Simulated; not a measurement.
# Al8As7, PBE: a self-consistent calculation at fixed positions

Program: an electronic-structure code (development build), plane waves with its own PAW datasets. The cell is a crystal's, with a point defect. It was generated, and needn't be a real material.

## Input

Lengths are in Å, energies in eV and positions fractional. Keys for the starting density, mixing and convergence are left out.

```yaml
crystal:
  lattice:
    - [0.0, 5.70794728, 5.70794728]
    - [5.70794728, 0.0, 5.70794728]
    - [5.70794728, 5.70794728, 0.0]
  atoms:
    - { symbol: Al, position: [0.0, 0.0, 0.0] }
    - { symbol: Al, position: [0.0, 0.0, 0.5] }
    - { symbol: Al, position: [0.0, 0.5, 0.0] }
    - { symbol: Al, position: [0.0, 0.5, 0.5], spin: 0.25 }
    - { symbol: Al, position: [0.5, 0.0, 0.0] }
    - { symbol: Al, position: [0.5, 0.0, 0.5], spin: 0.25 }
    - { symbol: Al, position: [0.5, 0.5, 0.0], spin: 0.25 }
    - { symbol: Al, position: [0.5, 0.5, 0.5], spin: 0.25 }
    - { symbol: As, position: [0.125, 0.125, 0.125] }
    - { symbol: As, position: [0.125, 0.125, 0.625] }
    - { symbol: As, position: [0.125, 0.625, 0.125] }
    - { symbol: As, position: [0.125, 0.625, 0.625] }
    - { symbol: As, position: [0.625, 0.125, 0.125] }
    - { symbol: As, position: [0.625, 0.125, 0.625] }
    - { symbol: As, position: [0.625, 0.625, 0.125] }
kpoints:
  mp_grid: { grid: [3, 3, 3], shift: [0.0, 0.0, 0.0] }
magnetization:
  spin_polarized: true
scf:
  occupations: { method: fermi_dirac, width: 0.0943 }
hamiltonian:
  pseudopotentials: { kind: paw }
  xc: pbe
basis:
  ecutwfc: 420
total_charge: 2
```

## Result

- Free energy: -38308.3353 eV per cell, -2553.8890 eV per atom (its zero depends on the PAW datasets)
- Energy extrapolated to zero smearing: -38308.2566 eV per cell
- Valence electrons: 127
- k-points at the start of the run: 4
- Spin: collinear, with every site's spin moment under 0.01 μB

Electrons near each atom are the smooth valence density's integral over a sphere (radii in Å: Al 1.40, As 1.40). The spheres may overlap, only waves up to 11 Å⁻¹ are summed, and the values aren't ionic charges.

| Atom | Electrons |
|---|---|
| Al 1 | 2.11 |
| Al 2 | 2.11 |
| Al 3 | 2.11 |
| Al 4 | 1.90 |
| Al 5 | 2.11 |
| Al 6 | 1.90 |
| Al 7 | 1.90 |
| Al 8 | 1.90 |
| As 9 | 14.21 |
| As 10 | 14.20 |
| As 11 | 14.20 |
| As 12 | 14.20 |
| As 13 | 14.20 |
| As 14 | 14.20 |
| As 15 | 14.20 |

Long-wave Fourier components of the smooth valence density, as its integral over the cell times exp(-iG·r), in electrons:

| h k l | d, Å | Re | Im |
|---|---|---|---|
| 0 0 1 | 6.591 | 9.81 | -9.76 |
| 0 1 0 | 6.591 | 9.81 | -9.76 |
| 1 0 0 | 6.591 | 9.81 | -9.76 |
| 1 1 1 | 6.591 | -9.81 | -9.76 |
| 0 1 1 | 5.708 | 0.00 | 13.4 |
| 1 0 1 | 5.708 | 0.00 | 13.4 |
| 1 1 0 | 5.708 | 0.00 | 13.4 |
| 0 1 -1 | 4.036 | -11.9 | 0.00 |
| 1 0 -1 | 4.036 | -11.9 | 0.00 |
| 1 1 2 | 4.036 | 11.9 | 0.00 |
| 1 2 1 | 4.036 | 11.9 | 0.00 |
| 1 -1 0 | 4.036 | -11.9 | 0.00 |
| 2 1 1 | 4.036 | 11.9 | 0.00 |
| 0 1 2 | 3.442 | -7.71 | -7.79 |

This state isn't known to be the ground state.
